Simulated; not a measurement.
# W4Mg4, r2SCAN: a self-consistent calculation at fixed positions

Program: an electronic-structure code (development build), plane waves with its own PAW datasets. The cell is strained, with displaced atoms. It was generated, and needn't be a real material.

## Input

Lengths are in Å, energies in eV and positions fractional. Keys for the starting density, mixing and convergence are left out.

```yaml
crystal:
  lattice:
    - [9.102841, 0.032797, 0.011597]
    - [0.019833, 5.516922, -0.005853]
    - [0.033657, -0.004988, 4.827811]
  atoms:
    - { symbol: W, position: [0.012182, 0.179288, 0.232724] }
    - { symbol: W, position: [0.498156, 0.178914, 0.264687] }
    - { symbol: W, position: [0.016583, 0.817017, 0.756772] }
    - { symbol: W, position: [0.504001, 0.805208, 0.764068] }
    - { symbol: Mg, position: [0.252884, 0.677657, 0.214862] }
    - { symbol: Mg, position: [0.750903, 0.677391, 0.25775] }
    - { symbol: Mg, position: [0.256568, 0.298372, 0.754408] }
    - { symbol: Mg, position: [0.736123, 0.323819, 0.742396] }
kpoints:
  mp_grid: { grid: [2, 3, 4], shift: [0.0, 0.5, 0.5] }
magnetization:
  spin_polarized: false
scf:
  occupations: { method: fermi_dirac, width: 0.0625 }
  lower_state_search: "off"
hamiltonian:
  pseudopotentials: { kind: paw }
  xc: r2scan
basis:
  ecutwfc: 500
```

## Result

- Free energy: -49275.4131 eV per cell, -6159.4266 eV per atom (its zero depends on the PAW datasets)
- Energy extrapolated to zero smearing: -49275.3553 eV per cell
- Valence electrons: 96
- k-points at the start of the run: 12
- Spin: not polarised

Electrons near each atom are the smooth valence density's integral over a sphere (radii in Å: W 1.40, Mg 1.40). The spheres may overlap, only waves up to 11 Å⁻¹ are summed, and the values aren't ionic charges.

| Atom | Electrons |
|---|---|
| W 1 | 11.75 |
| W 2 | 11.75 |
| W 3 | 11.76 |
| W 4 | 11.75 |
| Mg 5 | 8.69 |
| Mg 6 | 8.65 |
| Mg 7 | 8.68 |
| Mg 8 | 8.66 |

Long-wave Fourier components of the smooth valence density, as its integral over the cell times exp(-iG·r), in electrons:

| h k l | d, Å | Re | Im |
|---|---|---|---|
| 1 0 0 | 9.102 | -1.44 | -2.20 |
| 0 1 0 | 5.517 | 4.27 | 0.10 |
| 0 0 1 | 4.828 | 2.89 | 0.27 |
| 1 1 0 | 4.733 | 0.57 | -1.46 |
| 1 -1 0 | 4.703 | 1.77 | -2.57 |
| 2 0 0 | 4.551 | 7.98 | -4.40 |
| 1 0 1 | 4.280 | 1.69 | -3.82 |
| 1 0 -1 | 4.250 | 1.42 | -1.98 |
| 0 1 -1 | 3.637 | 3.97 | 2.28 |
| 0 1 1 | 3.629 | -3.98 | 2.24 |
| 2 1 0 | 3.523 | 26.1 | -0.50 |
| 2 -1 0 | 3.498 | 25.7 | -1.70 |
| 1 1 1 | 3.384 | 2.15 | 1.00 |
| 1 -1 1 | 3.379 | 0.98 | 3.01 |

This state isn't known to be the ground state.
